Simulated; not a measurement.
# Si6C6, r2SCAN: a self-consistent calculation at fixed positions

Program: an electronic-structure code (development build), plane waves with its own PAW datasets. The cell is disordered. It was generated, and needn't be a real material.

## Input

Lengths are in Å, energies in eV and positions fractional. Keys for the starting density, mixing and convergence are left out.

```yaml
crystal:
  lattice:
    - [4.530253, 0.1689, 0.691767]
    - [0.505322, 5.781939, 0.062947]
    - [0.94457, -1.100212, 5.36933]
  atoms:
    - { symbol: Si, position: [0.640386, 0.1587, 0.112357] }
    - { symbol: Si, position: [0.838409, 0.178691, 0.522558] }
    - { symbol: Si, position: [0.189077, 0.570033, 0.378022] }
    - { symbol: Si, position: [0.584823, 0.851451, 0.764141] }
    - { symbol: Si, position: [0.839035, 0.516724, 0.995426] }
    - { symbol: Si, position: [0.398732, 0.477926, 0.8468] }
    - { symbol: C, position: [0.481034, 0.835883, 0.23793] }
    - { symbol: C, position: [0.197088, 0.933774, 0.605602] }
    - { symbol: C, position: [0.311705, 0.243219, 0.522635] }
    - { symbol: C, position: [0.034642, 0.850604, 0.053112] }
    - { symbol: C, position: [0.695398, 0.524867, 0.420328] }
    - { symbol: C, position: [0.156926, 0.163347, 0.973769] }
kpoints:
  mp_grid: { grid: [4, 3, 4], shift: [0.0, 0.5, 0.0] }
magnetization:
  spin_polarized: false
scf:
  occupations: { method: fermi_dirac }
  lower_state_search: "off"
hamiltonian:
  pseudopotentials: { kind: paw }
  xc: r2scan
basis:
  ecutwfc: 500
```

## Result

- Free energy: -5318.4951 eV per cell, -443.2079 eV per atom (its zero depends on the PAW datasets)
- Energy extrapolated to zero smearing: -5318.4184 eV per cell
- Valence electrons: 48
- k-points at the start of the run: 26
- Spin: not polarised

Electrons near each atom are the smooth valence density's integral over a sphere (radii in Å: Si 1.40, C 1.06). The spheres may overlap, only waves up to 11 Å⁻¹ are summed, and the values aren't ionic charges.

| Atom | Electrons |
|---|---|
| Si 1 | 3.51 |
| Si 2 | 3.35 |
| Si 3 | 3.26 |
| Si 4 | 3.34 |
| Si 5 | 3.63 |
| Si 6 | 3.63 |
| C 7 | 3.40 |
| C 8 | 3.46 |
| C 9 | 3.53 |
| C 10 | 3.36 |
| C 11 | 3.54 |
| C 12 | 3.41 |

Long-wave Fourier components of the smooth valence density, as its integral over the cell times exp(-iG·r), in electrons:

| h k l | d, Å | Re | Im |
|---|---|---|---|
| 0 1 0 | 5.615 | 1.75 | -0.23 |
| 0 0 1 | 5.162 | -0.29 | -1.25 |
| 0 1 -1 | 4.307 | -0.20 | 0.23 |
| 1 0 0 | 4.287 | -1.45 | -3.20 |
| 1 0 1 | 4.027 | 5.48 | 1.87 |
| 1 1 0 | 3.768 | 0.48 | -4.69 |
| 0 1 1 | 3.439 | 3.89 | 2.66 |
| 1 1 1 | 3.279 | -0.25 | 1.71 |
| 1 -1 1 | 3.267 | 0.98 | 3.86 |
| 1 -1 0 | 3.134 | 2.80 | -3.43 |
| 1 0 -1 | 2.861 | 0.66 | -0.82 |
| 1 1 -1 | 2.852 | 0.48 | 1.10 |
| 0 2 0 | 2.808 | -0.24 | 1.65 |
| 0 2 -1 | 2.735 | -1.25 | -0.64 |

This state isn't known to be the ground state.
